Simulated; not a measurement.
# Cu6S8P2, a composed functional: a self-consistent calculation at fixed positions

Program: an electronic-structure code (development build), plane waves with its own PAW datasets. The cell is strained, with displaced atoms. It was generated, and needn't be a real material.

## Input

Lengths are in Å, energies in eV and positions fractional. Keys for the starting density, mixing and convergence are left out.

```yaml
crystal:
  lattice:
    - [6.611258, -0.022861, -0.003779]
    - [-0.026294, 7.690595, -0.028805]
    - [-0.003615, -0.023959, 6.378712]
  atoms:
    - { symbol: Cu, position: [0.133481, 0.058813, 0.491773] }
    - { symbol: Cu, position: [0.883803, 0.532845, 0.021931] }
    - { symbol: S, position: [0.332365, 0.239659, 0.378458] }
    - { symbol: S, position: [0.716381, 0.230629, 0.860448] }
    - { symbol: S, position: [0.676178, 0.741918, 0.892561] }
    - { symbol: S, position: [0.300949, 0.75493, 0.377963] }
    - { symbol: P, position: [0.846185, 0.990368, 0.005617] }
    - { symbol: P, position: [0.186635, 0.516059, 0.470156] }
    - { symbol: Cu, position: [0.303157, 0.219181, 0.99324] }
    - { symbol: Cu, position: [0.643615, 0.289733, 0.464309] }
    - { symbol: Cu, position: [0.668568, 0.758765, 0.495995] }
    - { symbol: Cu, position: [0.332869, 0.774729, 0.019642] }
    - { symbol: S, position: [0.829786, 0.005108, 0.388709] }
    - { symbol: S, position: [0.142253, 0.537502, 0.828546] }
    - { symbol: S, position: [0.150949, 0.997715, 0.8922] }
    - { symbol: S, position: [0.85109, 0.527178, 0.383019] }
kpoints:
  mp_grid: { grid: [3, 3, 3], shift: [0.0, 0.0, 0.5] }
magnetization:
  spin_polarized: false
scf:
  occupations: { method: fermi_dirac }
  lower_state_search: "off"
hamiltonian:
  pseudopotentials: { kind: paw }
  xc:
    exchange: { pbe: { weight: 1.0, kappa: 0.762, mu: 0.1296 } }
    correlation: pbesol
basis:
  ecutwfc: 420
```

## Result

- Free energy: -48119.7212 eV per cell, -3007.4826 eV per atom (its zero depends on the PAW datasets)
- Energy extrapolated to zero smearing: -48119.6642 eV per cell
- Valence electrons: 172
- k-points at the start of the run: 14
- Spin: not polarised

Electrons near each atom are the smooth valence density's integral over a sphere (radii in Å: Cu 1.40, S 1.32, P 1.39). The spheres may overlap, only waves up to 11 Å⁻¹ are summed, and the values aren't ionic charges.

| Atom | Electrons |
|---|---|
| Cu 1 | 18.86 |
| Cu 2 | 18.74 |
| S 3 | 5.55 |
| S 4 | 5.16 |
| S 5 | 5.29 |
| S 6 | 5.42 |
| P 7 | 4.55 |
| P 8 | 4.63 |
| Cu 9 | 18.46 |
| Cu 10 | 18.54 |
| Cu 11 | 18.49 |
| Cu 12 | 18.56 |
| S 13 | 5.35 |
| S 14 | 5.38 |
| S 15 | 5.60 |
| S 16 | 5.39 |

Long-wave Fourier components of the smooth valence density, as the integral over the cell of the density times exp(-iG·r), in electrons:

| h k l | d, Å | Re | Im |
|---|---|---|---|
| 0 1 0 | 7.690 | 3.06 | 0.55 |
| 1 0 0 | 6.611 | -1.37 | -3.77 |
| 0 0 1 | 6.379 | -1.11 | -8.94 |
| 1 -1 0 | 5.030 | 6.44 | -23.6 |
| 1 1 0 | 4.996 | -11.0 | -26.4 |
| 0 1 -1 | 4.928 | -15.6 | 7.54 |
| 0 1 1 | 4.892 | -15.9 | 10.9 |
| 1 0 -1 | 4.593 | 4.91 | -29.5 |
| 1 0 1 | 4.588 | 8.03 | -25.2 |
| 1 -1 1 | 3.958 | -30.1 | -0.74 |
| 1 1 -1 | 3.944 | -17.8 | -0.09 |
| 1 -1 -1 | 3.942 | -20.5 | -7.30 |
| 1 1 1 | 3.922 | -21.4 | -4.79 |
| 0 2 0 | 3.845 | -29.2 | -13.6 |

This state isn't known to be the ground state.
